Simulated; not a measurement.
# As2Rb2H4O8, a composed functional: a self-consistent calculation at fixed positions

Program: an electronic-structure code (development build), plane waves with its own PAW datasets. The cell is a known structure type with other elements put in, at an estimated volume, with no exact symmetry. It was generated, and needn't be a real material.

## Input

Lengths are in Å, energies in eV and positions fractional. Keys for the starting density, mixing and convergence are left out.

```yaml
crystal:
  lattice:
    - [5.96145443, 0.01146542, 4.33009488]
    - [-0.01224603, 6.06933381, 0.03218667]
    - [-1.59395431, 0.02676186, 4.4173675]
  atoms:
    - { symbol: As, position: [0.243495, 0.748535, 0.291126] }
    - { symbol: As, position: [0.758984, 0.252413, 0.703536] }
    - { symbol: Rb, position: [0.257577, 0.247427, 0.79356] }
    - { symbol: Rb, position: [0.735847, 0.741849, 0.210683] }
    - { symbol: H, position: [0.413932, 0.753032, 0.791181] }
    - { symbol: H, position: [0.581615, 0.248, 0.211829] }
    - { symbol: O, position: [0.39889, 0.747752, 0.993136] }
    - { symbol: O, position: [0.60218, 0.251644, 0.993633] }
    - { symbol: O, position: [0.341516, 0.75234, 0.519894] }
    - { symbol: O, position: [0.664509, 0.247672, 0.47593] }
    - { symbol: H, position: [0.00212, 0.499701, 0.492988] }
    - { symbol: H, position: [0.999823, 0.997738, 0.495211] }
    - { symbol: O, position: [0.132446, 0.548806, 0.285196] }
    - { symbol: O, position: [0.871309, 0.049443, 0.708397] }
    - { symbol: O, position: [0.868364, 0.450089, 0.715658] }
    - { symbol: O, position: [0.129196, 0.951304, 0.285344] }
kpoints:
  mp_grid: { grid: [3, 3, 4], shift: [0.0, 0.5, 0.0] }
magnetization:
  spin_polarized: false
scf:
  occupations: { method: fermi_dirac }
  lower_state_search: "off"
hamiltonian:
  pseudopotentials: { kind: paw }
  xc: { exchange: { b88: 0.8, slater: 0.2 }, correlation: lyp }
basis:
  ecutwfc: 420
```

## Result

- Free energy: -20752.7184 eV per cell, -1297.0449 eV per atom (its zero depends on the PAW datasets)
- Energy extrapolated to zero smearing: -20752.7184 eV per cell
- Valence electrons: 100
- k-points at the start of the run: 19
- Spin: not polarised

Electrons near each atom are the smooth valence density's integral over a sphere (radii in Å: As 1.40, Rb 1.40, H 0.66, O 0.95). The spheres may overlap, only waves up to 11 Å⁻¹ are summed, and the values aren't ionic charges.

| Atom | Electrons |
|---|---|
| As 1 | 20.69 |
| As 2 | 21.06 |
| Rb 3 | 7.46 |
| Rb 4 | 7.46 |
| H 5 | 1.18 |
| H 6 | 0.99 |
| O 7 | 6.25 |
| O 8 | 6.23 |
| O 9 | 6.20 |
| O 10 | 6.26 |
| H 11 | 0.78 |
| H 12 | 0.82 |
| O 13 | 6.22 |
| O 14 | 6.18 |
| O 15 | 6.23 |
| O 16 | 6.17 |

Long-wave Fourier components of the smooth valence density, as its integral over the cell times exp(-iG·r), in electrons:

| h k l | d, Å | Re | Im |
|---|---|---|---|
| 1 0 0 | 7.077 | 0.86 | 0.08 |
| 0 1 0 | 6.069 | -0.48 | -0.07 |
| 1 -1 0 | 4.607 | -32.7 | 0.22 |
| 1 1 0 | 4.607 | 33.1 | -1.13 |
| 0 0 1 | 4.511 | -9.17 | 0.09 |
| 1 0 1 | 4.399 | -32.9 | -0.64 |
| 0 1 1 | 3.639 | 33.9 | 0.49 |
| 0 1 -1 | 3.601 | -34.6 | 0.04 |
| 1 1 1 | 3.580 | -5.56 | -0.01 |
| 1 -1 1 | 3.544 | 6.03 | -0.54 |
| 2 0 0 | 3.539 | -32.5 | 0.09 |
| 1 0 -1 | 3.399 | 15.6 | -0.68 |
| 2 0 1 | 3.259 | -14.2 | -0.18 |
| 2 -1 0 | 3.057 | 10.1 | -0.33 |

This state isn't known to be the ground state.
